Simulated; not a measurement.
# Ag4Se6In2, r2SCAN: a self-consistent calculation at fixed positions

Program: an electronic-structure code (development build), plane waves with its own PAW datasets. The cell is a known structure type with other elements put in, at an estimated volume. It was generated, and needn't be a real material.

## Input

Lengths are in Å, energies in eV and positions fractional. Keys for the starting density, mixing and convergence are left out.

```yaml
crystal:
  lattice:
    - [3.432748, 5.85384, 0.0]
    - [3.432748, -5.85384, 0.0]
    - [3.221611, 0.0, -7.08885]
  atoms:
    - { symbol: Ag, position: [0.4844, 0.9346, 0.8692] }
    - { symbol: Ag, position: [0.9346, 0.4844, 0.3692] }
    - { symbol: Se, position: [0.8171, 0.0569, 0.5557] }
    - { symbol: Se, position: [0.0569, 0.8171, 0.0557] }
    - { symbol: Ag, position: [0.1506, 0.276, 0.906] }
    - { symbol: Ag, position: [0.276, 0.1506, 0.406] }
    - { symbol: In, position: [0.6013, 0.7987, 0.4] }
    - { symbol: In, position: [0.7987, 0.6013, 0.9] }
    - { symbol: Se, position: [0.7449, 0.2205, 0.0309] }
    - { symbol: Se, position: [0.2205, 0.7449, 0.5309] }
    - { symbol: Se, position: [0.5036, 0.4138, 0.5972] }
    - { symbol: Se, position: [0.4138, 0.5036, 0.0972] }
kpoints:
  mp_grid: { grid: [3, 3, 3], shift: [0.5, 0.5, 0.0] }
magnetization:
  spin_polarized: false
scf:
  occupations: { method: fermi_dirac, width: 0.026 }
  lower_state_search: "off"
hamiltonian:
  pseudopotentials: { kind: paw }
  xc: r2scan
basis:
  ecutwfc: 500
```

## Result

- Free energy: -74508.9407 eV per cell, -6209.0784 eV per atom (its zero depends on the PAW datasets)
- Energy extrapolated to zero smearing: -74508.9306 eV per cell
- Valence electrons: 198
- k-points at the start of the run: 10
- Spin: not polarised

Electrons near each atom are the smooth valence density's integral over a sphere (radii in Å: Ag 1.40, Se 1.40, In 1.40). The spheres may overlap, only waves up to 11 Å⁻¹ are summed, and the values aren't ionic charges.

| Atom | Electrons |
|---|---|
| Ag 1 | 18.01 |
| Ag 2 | 18.01 |
| Se 3 | 15.15 |
| Se 4 | 15.15 |
| Ag 5 | 18.03 |
| Ag 6 | 18.03 |
| In 7 | 11.63 |
| In 8 | 11.63 |
| Se 9 | 15.15 |
| Se 10 | 15.15 |
| Se 11 | 15.12 |
| Se 12 | 15.12 |

Long-wave Fourier components of the smooth valence density, as its integral over the cell times exp(-iG·r), in electrons:

| h k l | d, Å | Re | Im |
|---|---|---|---|
| 1 -1 0 | 5.854 | -3.57 | 0.00 |
| 0 1 0 | 5.514 | -4.72 | -7.21 |
| 1 0 0 | 5.514 | -4.72 | -7.21 |
| 0 1 1 | 5.414 | -0.96 | 8.11 |
| 1 0 1 | 5.414 | 0.96 | -8.11 |
| 1 -1 1 | 4.514 | -8.73 | 0.66 |
| 1 -1 -1 | 4.514 | 8.73 | 0.66 |
| 0 1 -1 | 3.741 | -5.48 | -14.9 |
| 1 0 -1 | 3.741 | 5.48 | 14.9 |
| 0 1 2 | 3.648 | 13.0 | 7.88 |
| 1 0 2 | 3.648 | 13.0 | 7.88 |
| 0 0 2 | 3.544 | 62.9 | 23.0 |
| 1 -2 0 | 3.310 | -26.8 | 36.3 |
| 2 -1 0 | 3.310 | -26.8 | -36.3 |

This state isn't known to be the ground state.
